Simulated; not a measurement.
# Ir2Cs2Hg, a composed functional: a self-consistent calculation at fixed positions

Program: an electronic-structure code (development build), plane waves with its own PAW datasets. The cell is a known structure type with other elements put in, at an estimated volume. It was generated, and needn't be a real material.

## Input

Lengths are in Å, energies in eV and positions fractional. Keys for the starting density, mixing and convergence are left out.

```yaml
crystal:
  lattice:
    - [0.0, 4.361304, 0.0]
    - [4.361304, 0.0, 0.0]
    - [2.180652, 2.180652, -7.492361]
  atoms:
    - { symbol: Ir, position: [0.138, 0.138, 0.724], spin: 1.0 }
    - { symbol: Ir, position: [0.862, 0.862, 0.276], spin: 1.0 }
    - { symbol: Cs, position: [0.338, 0.338, 0.324] }
    - { symbol: Cs, position: [0.662, 0.662, 0.676] }
    - { symbol: Hg, position: [0.0, 0.0, 0.0] }
kpoints:
  mp_grid: { grid: [4, 4, 3], shift: [0, 0, 0] }
magnetization:
  spin_polarized: true
scf:
  occupations: { method: fermi_dirac, width: 0.0356 }
hamiltonian:
  pseudopotentials: { kind: paw }
  xc: { exchange: pbe, correlation: pbe, exx: { coeff: 0.121 } }
basis:
  ecutwfc: 420
```

## Result

- Free energy: -49015.3579 eV per cell, -9803.0716 eV per atom (its zero depends on the PAW datasets)
- Energy extrapolated to zero smearing: -49015.3562 eV per cell
- Valence electrons: 72
- k-points at the start of the run: 17
- Spin: collinear
- Total spin moment of the cell: about 1.7 μB

Electrons near each atom are the smooth valence density's integral over a sphere (radii in Å: Ir 1.40, Cs 1.40, Hg 1.40). The spheres may overlap, only waves up to 11 Å⁻¹ are summed, and the values aren't ionic charges. The spin moments are the program's own, from other spheres that don't overlap.

| Atom | Electrons | Spin moment, μB |
|---|---|---|
| Ir 1 | 16.56 | 0.48 |
| Ir 2 | 16.56 | 0.48 |
| Cs 3 | 6.75 | 0.04 |
| Cs 4 | 6.75 | 0.04 |
| Hg 5 | 19.96 | 0.11 |

Long-wave Fourier components of the smooth valence density, as its integral over the cell times exp(-iG·r), in electrons:

| h k l | d, Å | Re | Im |
|---|---|---|---|
| 0 0 1 | 7.492 | 6.69 | 0.00 |
| 0 1 0 | 4.188 | 27.0 | 0.00 |
| 0 1 1 | 4.188 | 27.0 | 0.00 |
| 1 0 0 | 4.188 | 27.0 | 0.00 |
| 1 0 1 | 4.188 | 27.0 | 0.00 |
| 0 0 2 | 3.746 | -13.8 | 0.00 |
| 0 1 2 | 3.285 | 1.68 | 0.00 |
| 0 1 -1 | 3.285 | 1.69 | 0.00 |
| 1 0 2 | 3.285 | 1.68 | 0.00 |
| 1 0 -1 | 3.285 | 1.69 | 0.00 |
| 1 1 1 | 3.084 | 39.5 | 0.00 |
| 1 -1 0 | 3.084 | 39.4 | 0.00 |
| 1 1 0 | 2.852 | 6.50 | 0.00 |
| 1 1 2 | 2.852 | 6.51 | 0.00 |

This state isn't known to be the ground state.
